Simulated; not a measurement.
# LuSi2Ru2, PBE: a self-consistent calculation at fixed positions

Program: an electronic-structure code (development build), plane waves with its own PAW datasets. The cell matches entry 1538190 of the Crystallography Open Database, at 1.043 times its volume per atom.

## Input

Lengths are in Å, energies in eV and positions fractional. Keys for the starting density, mixing and convergence are left out.

```yaml
crystal:
  lattice:
    - [0.0, 4.194734, 0.0]
    - [4.194734, 0.0, 0.0]
    - [2.097367, 2.097367, -4.775659]
  atoms:
    - { symbol: Lu, position: [0.0, 0.0, 0.0] }
    - { symbol: Si, position: [0.378, 0.378, 0.244] }
    - { symbol: Si, position: [0.622, 0.622, 0.756] }
    - { symbol: Ru, position: [0.75, 0.25, 0.5] }
    - { symbol: Ru, position: [0.25, 0.75, 0.5] }
kpoints:
  mp_grid: { grid: [5, 5, 4], shift: [0.5, 0.5, 0.0] }
magnetization:
  spin_polarized: false
scf:
  occupations: { method: fermi_dirac }
  lower_state_search: "off"
hamiltonian:
  pseudopotentials: { kind: paw }
  xc: pbe
basis:
  ecutwfc: 420
```

## Result

- Free energy: -27765.5957 eV per cell, -5553.1191 eV per atom (its zero depends on the PAW datasets)
- Energy extrapolated to zero smearing: -27765.5509 eV per cell
- Valence electrons: 65
- k-points at the start of the run: 33
- Spin: not polarised

Electrons near each atom are the smooth valence density's integral over a sphere (radii in Å: Lu 1.40, Si 1.40, Ru 1.40). The spheres may overlap, only waves up to 11 Å⁻¹ are summed, and the values aren't ionic charges.

| Atom | Electrons |
|---|---|
| Lu 1 | 22.79 |
| Si 2 | 3.91 |
| Si 3 | 3.91 |
| Ru 4 | 15.35 |
| Ru 5 | 15.35 |

Long-wave Fourier components of the smooth valence density, as its integral over the cell times exp(-iG·r), in electrons:

| h k l | d, Å | Re | Im |
|---|---|---|---|
| 0 0 1 | 4.776 | -4.86 | 0.00 |
| 0 1 0 | 3.841 | 16.7 | 0.00 |
| 0 1 1 | 3.841 | 16.7 | 0.00 |
| 1 0 0 | 3.841 | 16.7 | 0.00 |
| 1 0 1 | 3.841 | 16.7 | 0.00 |
| 0 1 2 | 2.536 | 16.1 | 0.00 |
| 0 1 -1 | 2.536 | 16.1 | 0.00 |
| 1 0 2 | 2.536 | 16.1 | 0.00 |
| 1 0 -1 | 2.536 | 16.1 | 0.00 |
| 1 1 0 | 2.520 | 31.4 | 0.00 |
| 1 1 2 | 2.520 | 31.4 | 0.00 |
| 1 -1 1 | 2.520 | 31.4 | 0.00 |
| 1 -1 -1 | 2.520 | 31.4 | 0.00 |
| 0 0 2 | 2.388 | 28.6 | 0.00 |

This state isn't known to be the ground state.
